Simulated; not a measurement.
# K2Cu2S8Ho4, r2SCAN: a self-consistent calculation at fixed positions

Program: an electronic-structure code (development build), plane waves with its own PAW datasets. The cell is disordered. It was generated, and needn't be a real material.

## Input

Lengths are in Å, energies in eV and positions fractional. Keys for the starting density, mixing and convergence are left out.

```yaml
crystal:
  lattice:
    - [5.596364, -1.0255, 2.931356]
    - [0.121493, 8.324237, -0.96128]
    - [-5.59714, 2.070295, 5.151936]
  atoms:
    - { symbol: K, position: [0.951327, 0.602828, 0.657243] }
    - { symbol: K, position: [0.72362, 0.164335, 0.579883] }
    - { symbol: Cu, position: [0.530098, 0.790845, 0.632572] }
    - { symbol: Cu, position: [0.67332, 0.843979, 0.342588] }
    - { symbol: S, position: [0.098016, 0.380885, 0.483676] }
    - { symbol: S, position: [0.45418, 0.587417, 0.199869] }
    - { symbol: S, position: [0.474873, 0.448397, 0.492009] }
    - { symbol: S, position: [0.864047, 0.207106, 0.140742] }
    - { symbol: Ho, position: [0.913907, 0.789184, 0.007069] }
    - { symbol: Ho, position: [0.142545, 0.044471, 0.480084] }
    - { symbol: Ho, position: [0.41363, 0.915695, 0.92445] }
    - { symbol: Ho, position: [0.236876, 0.301912, 0.000383] }
    - { symbol: S, position: [0.44083, 0.261917, 0.748088] }
    - { symbol: S, position: [0.321805, 0.977035, 0.229262] }
    - { symbol: S, position: [0.183374, 0.678905, 0.381059] }
    - { symbol: S, position: [0.051326, 0.477856, 0.177507] }
kpoints:
  mp_grid: { grid: [3, 3, 3], shift: [0.0, 0.5, 0.0] }
magnetization:
  spin_polarized: false
scf:
  occupations: { method: gaussian, width: 0.1651 }
  lower_state_search: standard
hamiltonian:
  pseudopotentials: { kind: paw }
  xc: r2scan
basis:
  ecutwfc: 500
```

## Result

- Free energy: -68909.9567 eV per cell, -4306.8723 eV per atom (its zero depends on the PAW datasets)
- Energy extrapolated to zero smearing: -68909.4596 eV per cell
- Valence electrons: 188
- k-points at the start of the run: 14
- Spin: not polarised

Electrons near each atom are the smooth valence density's integral over a sphere (radii in Å: K 1.40, Cu 1.40, S 1.32, Ho 1.40). The spheres may overlap, only waves up to 11 Å⁻¹ are summed, and the values aren't ionic charges.

| Atom | Electrons |
|---|---|
| K 1 | 7.93 |
| K 2 | 7.92 |
| Cu 3 | 18.31 |
| Cu 4 | 18.33 |
| S 5 | 5.36 |
| S 6 | 5.29 |
| S 7 | 5.33 |
| S 8 | 5.24 |
| Ho 9 | 18.86 |
| Ho 10 | 18.87 |
| Ho 11 | 18.88 |
| Ho 12 | 18.83 |
| S 13 | 5.36 |
| S 14 | 5.37 |
| S 15 | 5.37 |
| S 16 | 5.42 |

Long-wave Fourier components of the smooth valence density, as the integral over the cell of the density times exp(-iG·r), in electrons:

| h k l | d, Å | Re | Im |
|---|---|---|---|
| 0 1 0 | 8.160 | 31.6 | 27.4 |
| 0 0 1 | 7.297 | -3.67 | -4.05 |
| 1 0 0 | 5.897 | -9.14 | -17.1 |
| 0 1 1 | 5.774 | -4.45 | -2.75 |
| 1 0 -1 | 5.616 | 4.43 | 2.04 |
| 1 -1 -1 | 5.213 | -10.7 | 0.18 |
| 0 1 -1 | 5.157 | -6.50 | -4.61 |
| 1 -1 0 | 5.154 | 16.5 | 18.3 |
| 1 1 0 | 4.477 | -44.0 | -14.5 |
| 1 1 -1 | 4.202 | -27.3 | 23.5 |
| 0 2 0 | 4.080 | -24.3 | 34.8 |
| 1 0 1 | 3.973 | 9.99 | -27.4 |
| 0 2 1 | 3.746 | -16.4 | 15.3 |
| 1 -2 -1 | 3.729 | -38.2 | 8.02 |

This state isn't known to be the ground state. Spin polarisation was switched off, and a magnetic state may lie much lower.
